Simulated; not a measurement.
# O6Br2Pb2K4, a composed functional: a self-consistent calculation at fixed positions

Program: an electronic-structure code (development build), plane waves with its own PAW datasets. The cell is a slab in vacuum. It was generated, and needn't be a real material.

## Input

Lengths are in Å, energies in eV and positions fractional. Keys for the starting density, mixing and convergence are left out.

```yaml
crystal:
  lattice:
    - [4.322844, 0.0, 0.0]
    - [1.278495, -16.178802, 0.0]
    - [0.0, 0.0, 19.25501357]
  atoms:
    - { symbol: O, position: [0.734554, 0.218989, 0.55355255] }
    - { symbol: O, position: [0.256589, 0.216157, 0.44984324] }
    - { symbol: O, position: [0.254875, 0.786775, 0.44628727] }
    - { symbol: O, position: [0.750499, 0.782972, 0.55442953] }
    - { symbol: Br, position: [0.745735, 0.417011, 0.44263039] }
    - { symbol: Br, position: [0.255647, 0.584032, 0.55536737] }
    - { symbol: Pb, position: [0.743413, 0.194141, 0.44723553] }
    - { symbol: Pb, position: [0.24668, 0.803971, 0.55585432] }
    - { symbol: K, position: [0.251337, 0.326143, 0.55855653] }
    - { symbol: K, position: [0.731846, 0.673398, 0.44797476] }
    - { symbol: O, position: [0.728723, 0.066898, 0.44144347] }
    - { symbol: O, position: [0.252092, 0.931657, 0.55838594] }
    - { symbol: K, position: [0.236981, 0.091879, 0.55013674] }
    - { symbol: K, position: [0.750765, 0.906725, 0.44435232] }
kpoints:
  mp_grid: { grid: [4, 2, 1], shift: [0.0, 0.5, 0.0] }
magnetization:
  spin_polarized: false
scf:
  occupations: { method: fermi_dirac, width: 0.1116 }
  lower_state_search: "off"
hamiltonian:
  pseudopotentials: { kind: paw }
  xc: { exchange: { b88: 0.79, pbe: 0.21 }, correlation: lyp }
efield:
  axis: 3
  dipole_correction: true
basis:
  ecutwfc: 420
```

## Result

- Free energy: -39017.2675 eV per cell, -2786.9477 eV per atom (its zero depends on the PAW datasets)
- Energy extrapolated to zero smearing: -39016.9443 eV per cell
- Valence electrons: 114
- k-points at the start of the run: 4
- Spin: not polarised

Electrons near each atom are the smooth valence density's integral over a sphere (radii in Å: O 0.95, Br 1.40, Pb 1.40, K 1.40). The spheres may overlap, only waves up to 11 Å⁻¹ are summed, and the values aren't ionic charges.

| Atom | Electrons |
|---|---|
| O 1 | 5.51 |
| O 2 | 5.53 |
| O 3 | 5.49 |
| O 4 | 5.52 |
| Br 5 | 5.89 |
| Br 6 | 5.91 |
| Pb 7 | 12.14 |
| Pb 8 | 12.09 |
| K 9 | 7.83 |
| K 10 | 7.83 |
| O 11 | 5.47 |
| O 12 | 5.47 |
| K 13 | 7.84 |
| K 14 | 7.83 |

Long-wave Fourier components of the smooth valence density, as its integral over the cell times exp(-iG·r), in electrons:

| h k l | d, Å | Re | Im |
|---|---|---|---|
| 0 0 1 | 19.255 | -106 | 0.35 |
| 0 1 0 | 16.179 | 19.8 | 0.16 |
| 0 1 1 | 12.387 | -22.9 | -0.39 |
| 0 1 -1 | 12.387 | -14.2 | 0.23 |
| 0 0 2 | 9.627 | 83.3 | -0.56 |
| 0 1 2 | 8.274 | 22.6 | 0.40 |
| 0 1 -2 | 8.274 | 7.49 | -0.67 |
| 0 2 0 | 8.089 | -29.3 | 0.15 |
| 0 2 1 | 7.458 | 23.3 | -0.66 |
| 0 2 -1 | 7.458 | 31.6 | 0.89 |
| 0 0 3 | 6.418 | -51.7 | 0.54 |
| 0 2 2 | 6.193 | -14.7 | 0.45 |
| 0 2 -2 | 6.193 | -30.0 | -2.07 |
| 0 1 3 | 5.966 | -18.9 | -0.17 |

This state isn't known to be the ground state.
